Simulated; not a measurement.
# Ga3Se2Co2La2, PBE: a self-consistent calculation at fixed positions

Program: an electronic-structure code (development build), plane waves with its own PAW datasets. The cell is a known structure type with other elements put in, at an estimated volume. It was generated, and needn't be a real material.

## Input

Lengths are in Å, energies in eV and positions fractional. Keys for the starting density, mixing and convergence are left out.

```yaml
crystal:
  lattice:
    - [0.0, 4.357573, 0.0]
    - [4.357637, 0.0, 0.0]
    - [2.178819, 2.178787, -9.861086]
  atoms:
    - { symbol: Ga, position: [0.25, 0.75, 0.5] }
    - { symbol: Ga, position: [0.75, 0.25, 0.5] }
    - { symbol: Ga, position: [0.5, 0.5, 0.0] }
    - { symbol: Se, position: [0.09533, 0.09533, 0.80934] }
    - { symbol: Se, position: [0.90467, 0.90467, 0.19066] }
    - { symbol: Co, position: [0.0, 0.5, 0.0] }
    - { symbol: Co, position: [0.5, 0.0, 0.0] }
    - { symbol: La, position: [0.6837, 0.6837, 0.6326] }
    - { symbol: La, position: [0.3163, 0.3163, 0.3674] }
kpoints:
  mp_grid: { grid: [4, 4, 2], shift: [0.5, 0.5, 0.0] }
magnetization:
  spin_polarized: false
scf:
  occupations: { method: fermi_dirac }
  lower_state_search: "off"
hamiltonian:
  pseudopotentials: { kind: paw }
  xc: pbe
basis:
  ecutwfc: 420
```

## Result

- Free energy: -45034.7644 eV per cell, -5003.8627 eV per atom (its zero depends on the PAW datasets)
- Energy extrapolated to zero smearing: -45034.6138 eV per cell
- Valence electrons: 127
- k-points at the start of the run: 16
- Spin: not polarised

Electrons near each atom are the smooth valence density's integral over a sphere (radii in Å: Ga 1.40, Se 1.40, Co 1.39, La 1.40). The spheres may overlap, only waves up to 11 Å⁻¹ are summed, and the values aren't ionic charges.

| Atom | Electrons |
|---|---|
| Ga 1 | 12.68 |
| Ga 2 | 12.68 |
| Ga 3 | 12.73 |
| Se 4 | 14.75 |
| Se 5 | 14.75 |
| Co 6 | 16.55 |
| Co 7 | 16.55 |
| La 8 | 8.65 |
| La 9 | 8.65 |

Long-wave Fourier components of the smooth valence density, as its integral over the cell times exp(-iG·r), in electrons:

| h k l | d, Å | Re | Im |
|---|---|---|---|
| 0 0 1 | 9.861 | 18.3 | 0.00 |
| 0 0 2 | 4.931 | 42.4 | 0.00 |
| 0 1 0 | 4.255 | 5.71 | 0.00 |
| 0 1 1 | 4.255 | 5.71 | 0.00 |
| 1 0 0 | 4.255 | 5.71 | 0.00 |
| 1 0 1 | 4.255 | 5.71 | 0.00 |
| 0 1 2 | 3.632 | -5.36 | 0.00 |
| 0 1 -1 | 3.632 | -5.36 | 0.00 |
| 1 0 2 | 3.632 | -5.36 | 0.00 |
| 1 0 -1 | 3.632 | -5.36 | 0.00 |
| 0 0 3 | 3.287 | 3.48 | 0.00 |
| 1 1 1 | 3.081 | -4.40 | 0.00 |
| 1 -1 0 | 3.081 | -4.40 | 0.00 |
| 1 1 0 | 2.941 | 4.51 | 0.00 |

This state isn't known to be the ground state.
